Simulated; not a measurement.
# CaAu2Ge2, PBE: a self-consistent calculation at fixed positions

Program: an electronic-structure code (development build), plane waves with its own PAW datasets. The cell is strained, with displaced atoms. It was generated, and needn't be a real material.

## Input

Lengths are in Å, energies in eV and positions fractional. Keys for the starting density, mixing and convergence are left out.

```yaml
crystal:
  lattice:
    - [0.004914, 4.38261, 0.002646]
    - [4.384881, 0.004914, 0.008132]
    - [2.185507, 2.190707, -5.089288]
  atoms:
    - { symbol: Ca, position: [0.002322, 0.995009, 0.007686] }
    - { symbol: Au, position: [0.72796, 0.247398, 0.496538] }
    - { symbol: Au, position: [0.262144, 0.761448, 0.489069] }
    - { symbol: Ge, position: [0.388247, 0.389255, 0.230876] }
    - { symbol: Ge, position: [0.616445, 0.626203, 0.76768] }
kpoints:
  mp_grid: { grid: [5, 5, 4], shift: [0.0, 0.0, 0.0] }
magnetization:
  spin_polarized: false
scf:
  occupations: { method: fermi_dirac }
  lower_state_search: "off"
hamiltonian:
  pseudopotentials: { kind: paw }
  xc: pbe
basis:
  ecutwfc: 420
```

## Result

- Free energy: -36707.4573 eV per cell, -7341.4915 eV per atom (its zero depends on the PAW datasets)
- Energy extrapolated to zero smearing: -36707.4262 eV per cell
- Valence electrons: 76
- k-points at the start of the run: 51
- Spin: not polarised

Electrons near each atom are the smooth valence density's integral over a sphere (radii in Å: Ca 1.40, Au 1.40, Ge 1.40). The spheres may overlap, only waves up to 11 Å⁻¹ are summed, and the values aren't ionic charges.

| Atom | Electrons |
|---|---|
| Ca 1 | 8.42 |
| Au 2 | 18.01 |
| Au 3 | 18.01 |
| Ge 4 | 13.27 |
| Ge 5 | 13.20 |

Long-wave Fourier components of the smooth valence density, as its integral over the cell times exp(-iG·r), in electrons:

| h k l | d, Å | Re | Im |
|---|---|---|---|
| 0 0 1 | 5.095 | -21.2 | -1.81 |
| 0 1 0 | 4.033 | -8.23 | 0.99 |
| 1 0 0 | 4.028 | -13.0 | 0.05 |
| 1 0 1 | 4.024 | -7.22 | -0.09 |
| 0 1 1 | 4.022 | -10.6 | 0.61 |
| 1 1 1 | 3.103 | 1.48 | -2.51 |
| 1 -1 0 | 3.096 | 1.36 | -1.02 |
| 0 1 -1 | 2.690 | 14.2 | -0.05 |
| 1 0 -1 | 2.686 | 18.0 | -0.06 |
| 1 0 2 | 2.683 | 14.2 | -0.78 |
| 0 1 2 | 2.680 | 15.0 | -0.73 |
| 1 1 0 | 2.654 | 27.5 | 0.04 |
| 1 -1 1 | 2.648 | 27.1 | 1.74 |
| 1 1 2 | 2.646 | 27.6 | 1.42 |

This state isn't known to be the ground state.
